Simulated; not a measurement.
# NF6Sn, PBEsol with spin-orbit coupling: a self-consistent calculation at fixed positions

Program: an electronic-structure code (development build), plane waves with its own PAW datasets. The cell is a known structure type with other elements put in, at an estimated volume. It was generated, and needn't be a real material.

## Input

Lengths are in Å, energies in eV and positions fractional. Keys for the starting density, mixing and convergence are left out.

```yaml
crystal:
  lattice:
    - [5.177799, 0.0, 0.0]
    - [-2.5889, 4.484107, 0.0]
    - [-2.5889, 1.494702, 4.566638]
  atoms:
    - { symbol: "N", position: [0.5, 0.5, 0.5] }
    - { symbol: F, position: [0.421, 0.981, 0.249] }
    - { symbol: F, position: [0.019, 0.191, 0.249] }
    - { symbol: F, position: [0.809, 0.579, 0.249] }
    - { symbol: F, position: [0.579, 0.019, 0.751] }
    - { symbol: F, position: [0.981, 0.809, 0.751] }
    - { symbol: F, position: [0.191, 0.421, 0.751] }
    - { symbol: Sn, position: [0.0, 0.0, 0.0] }
kpoints:
  mp_grid: { grid: [4, 4, 4], shift: [0.0, 0.0, 0.0] }
magnetization:
  noncollinear: true
  spin_orbit: true
scf:
  occupations: { method: fermi_dirac }
hamiltonian:
  pseudopotentials: { kind: paw_fr }
  xc: pbesol
basis:
  ecutwfc: 420
```

## Result

- Free energy: -11122.0999 eV per cell, -1390.2625 eV per atom (its zero depends on the PAW datasets)
- Energy extrapolated to zero smearing: -11121.9747 eV per cell
- Valence electrons: 61
- k-points at the start of the run: 64 (the crystal's symmetry wasn't imposed)
- Spin: spinor wavefunctions, with every site's spin moment under 0.01 μB

Electrons near each atom are the smooth valence density's integral over a sphere (radii in Å: N 1.02, F 0.96, Sn 1.40). The spheres may overlap, only waves up to 11 Å⁻¹ are summed, and the values aren't ionic charges.

| Atom | Electrons |
|---|---|
| N 1 | 3.76 |
| F 2 | 6.60 |
| F 3 | 6.60 |
| F 4 | 6.60 |
| F 5 | 6.60 |
| F 6 | 6.60 |
| F 7 | 6.60 |
| Sn 8 | 12.98 |

Long-wave Fourier components of the smooth valence density, as its integral over the cell times exp(-iG·r), in electrons:

| h k l | d, Å | Re | Im |
|---|---|---|---|
| 0 0 1 | 4.567 | 6.77 | 0.00 |
| 0 1 0 | 4.262 | 12.2 | 0.00 |
| 1 -1 -1 | 4.262 | 12.2 | 0.00 |
| 1 0 0 | 4.262 | 12.2 | 0.00 |
| 0 1 1 | 3.752 | 8.76 | 0.00 |
| 1 -1 0 | 3.752 | 8.76 | 0.00 |
| 1 0 -1 | 3.752 | 8.76 | 0.00 |
| 0 1 -1 | 2.722 | 13.5 | 0.00 |
| 1 -1 -2 | 2.722 | 13.5 | 0.00 |
| 1 0 1 | 2.722 | 13.5 | 0.00 |
| 1 -2 -1 | 2.589 | -3.49 | 0.00 |
| 1 1 0 | 2.589 | -3.49 | 0.00 |
| 2 -1 -1 | 2.589 | -3.49 | 0.00 |
| 0 1 2 | 2.338 | -0.23 | 0.00 |

A later search on this cell and these settings reached a state 59 meV per atom lower, so the state above isn't the ground state.
